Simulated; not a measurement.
# Li2Pr2Ti2O8, PBE: a self-consistent calculation at fixed positions

Program: an electronic-structure code (development build), plane waves with its own PAW datasets. The cell is disordered. It was generated, and needn't be a real material.

## Input

Lengths are in Å, energies in eV and positions fractional. Keys for the starting density, mixing and convergence are left out.

```yaml
crystal:
  lattice:
    - [5.65255, -0.114154, 0.520947]
    - [-0.93356, 5.989644, -0.280473]
    - [0.324725, -0.431159, 5.151222]
  atoms:
    - { symbol: Li, position: [0.495518, 0.095553, 0.973839] }
    - { symbol: Li, position: [0.069593, 0.895288, 0.883509] }
    - { symbol: Pr, position: [0.097314, 0.266308, 0.266794] }
    - { symbol: Pr, position: [0.134224, 0.78028, 0.358236] }
    - { symbol: Ti, position: [0.421781, 0.552941, 0.645564] }
    - { symbol: Ti, position: [0.655019, 0.966589, 0.499581] }
    - { symbol: O, position: [0.758502, 0.431462, 0.503498] }
    - { symbol: O, position: [0.850188, 0.501722, 0.104939] }
    - { symbol: O, position: [0.33272, 0.139185, 0.578409] }
    - { symbol: O, position: [0.069855, 0.442174, 0.872616] }
    - { symbol: O, position: [0.586743, 0.398721, 0.261126] }
    - { symbol: O, position: [0.746999, 0.943741, 0.07178] }
    - { symbol: O, position: [0.470419, 0.430502, 0.004406] }
    - { symbol: O, position: [0.526698, 0.715653, 0.030566] }
kpoints:
  mp_grid: { grid: [3, 3, 4], shift: [0.0, 0.5, 0.5] }
magnetization:
  spin_polarized: false
scf:
  occupations: { method: fermi_dirac }
  lower_state_search: "off"
hamiltonian:
  pseudopotentials: { kind: paw }
  xc: pbe
basis:
  ecutwfc: 420
```

## Result

- Free energy: -23804.6180 eV per cell, -1700.3299 eV per atom (its zero depends on the PAW datasets)
- Energy extrapolated to zero smearing: -23804.2276 eV per cell
- Valence electrons: 104
- k-points at the start of the run: 18
- Spin: not polarised

Electrons near each atom are the smooth valence density's integral over a sphere (radii in Å: Li 1.40, Pr 1.40, Ti 1.40, O 0.95). The spheres may overlap, only waves up to 11 Å⁻¹ are summed, and the values aren't ionic charges.

| Atom | Electrons |
|---|---|
| Li 1 | 3.17 |
| Li 2 | 2.99 |
| Pr 3 | 10.61 |
| Pr 4 | 10.65 |
| Ti 5 | 10.98 |
| Ti 6 | 10.78 |
| O 7 | 5.56 |
| O 8 | 5.55 |
| O 9 | 5.56 |
| O 10 | 5.53 |
| O 11 | 5.60 |
| O 12 | 5.57 |
| O 13 | 5.63 |
| O 14 | 5.49 |

Long-wave Fourier components of the smooth valence density, as its integral over the cell times exp(-iG·r), in electrons:

| h k l | d, Å | Re | Im |
|---|---|---|---|
| 0 1 0 | 5.934 | -12.4 | -1.36 |
| 1 0 0 | 5.537 | -9.92 | 0.45 |
| 0 0 1 | 5.083 | -5.57 | -12.4 |
| 1 -1 0 | 4.414 | 4.38 | 6.30 |
| 0 1 -1 | 4.097 | -5.25 | 3.26 |
| 1 0 1 | 4.024 | 8.77 | -6.39 |
| 1 1 0 | 3.761 | 0.36 | 0.79 |
| 1 -1 1 | 3.702 | -0.61 | 6.07 |
| 0 1 1 | 3.661 | -10.1 | -1.07 |
| 1 0 -1 | 3.517 | -3.15 | 11.9 |
| 1 -1 -1 | 3.056 | 9.82 | 2.26 |
| 1 1 1 | 3.052 | -6.50 | -2.29 |
| 1 1 -1 | 2.996 | 0.56 | -0.62 |
| 0 2 0 | 2.967 | 15.9 | 12.0 |

This state isn't known to be the ground state.
